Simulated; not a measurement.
# Cu6I4K2, r2SCAN: a self-consistent calculation at fixed positions

Program: an electronic-structure code (development build), plane waves with its own PAW datasets. The cell is a known structure type with other elements put in, at an estimated volume. It was generated, and needn't be a real material.

## Input

Lengths are in Å, energies in eV and positions fractional. Keys for the starting density, mixing and convergence are left out.

```yaml
crystal:
  lattice:
    - [0.0, 4.381164, 0.0]
    - [8.201081, -2.190582, 0.0]
    - [3.622354, 0.0, -8.330861]
  atoms:
    - { symbol: Cu, position: [0.0606, 0.1212, 0.5979] }
    - { symbol: Cu, position: [0.9394, 0.8788, 0.4021] }
    - { symbol: I, position: [0.1953, 0.3906, 0.3153] }
    - { symbol: I, position: [0.8047, 0.6094, 0.6847] }
    - { symbol: Cu, position: [0.6884, 0.3768, 0.5735] }
    - { symbol: Cu, position: [0.3116, 0.6232, 0.4265] }
    - { symbol: K, position: [0.1346, 0.2692, 0.9567] }
    - { symbol: K, position: [0.8654, 0.7308, 0.0433] }
    - { symbol: Cu, position: [0.5964, 0.1928, 0.3564] }
    - { symbol: Cu, position: [0.4036, 0.8072, 0.6436] }
    - { symbol: I, position: [0.5204, 0.0408, 0.7605] }
    - { symbol: I, position: [0.4796, 0.9592, 0.2395] }
kpoints:
  mp_grid: { grid: [4, 3, 2], shift: [0.5, 0.0, 0.0] }
magnetization:
  spin_polarized: false
scf:
  occupations: { method: fermi_dirac }
  lower_state_search: "off"
hamiltonian:
  pseudopotentials: { kind: paw }
  xc: r2scan
basis:
  ecutwfc: 500
```

## Result

- Free energy: -72981.1162 eV per cell, -6081.7597 eV per atom (its zero depends on the PAW datasets)
- Energy extrapolated to zero smearing: -72981.0257 eV per cell
- Valence electrons: 200
- k-points at the start of the run: 12
- Spin: not polarised

Electrons near each atom are the smooth valence density's integral over a sphere (radii in Å: Cu 1.40, I 1.40, K 1.40). The spheres may overlap, only waves up to 11 Å⁻¹ are summed, and the values aren't ionic charges.

| Atom | Electrons |
|---|---|
| Cu 1 | 18.42 |
| Cu 2 | 18.42 |
| I 3 | 15.22 |
| I 4 | 15.22 |
| Cu 5 | 18.42 |
| Cu 6 | 18.42 |
| K 7 | 7.79 |
| K 8 | 7.79 |
| Cu 9 | 18.39 |
| Cu 10 | 18.39 |
| I 11 | 15.26 |
| I 12 | 15.26 |

Long-wave Fourier components of the smooth valence density, as its integral over the cell times exp(-iG·r), in electrons:

| h k l | d, Å | Re | Im |
|---|---|---|---|
| 0 0 1 | 8.331 | -80.1 | 0.00 |
| 0 1 0 | 7.521 | 17.1 | 0.00 |
| 0 1 1 | 7.187 | -3.35 | 0.00 |
| 0 1 -1 | 4.724 | 8.83 | 0.00 |
| 0 1 2 | 4.479 | -11.8 | 0.00 |
| 1 0 0 | 4.206 | -17.1 | 0.00 |
| 1 -1 0 | 4.206 | -17.1 | 0.00 |
| 0 0 2 | 4.165 | -8.35 | 0.00 |
| 0 2 1 | 4.094 | 22.2 | 0.00 |
| 1 0 1 | 3.936 | -8.10 | 0.00 |
| 1 -1 -1 | 3.936 | -8.10 | 0.00 |
| 0 2 0 | 3.760 | -7.64 | 0.00 |
| 1 0 -1 | 3.597 | 18.2 | 0.00 |
| 1 -1 1 | 3.597 | 18.2 | 0.00 |

This state isn't known to be the ground state.
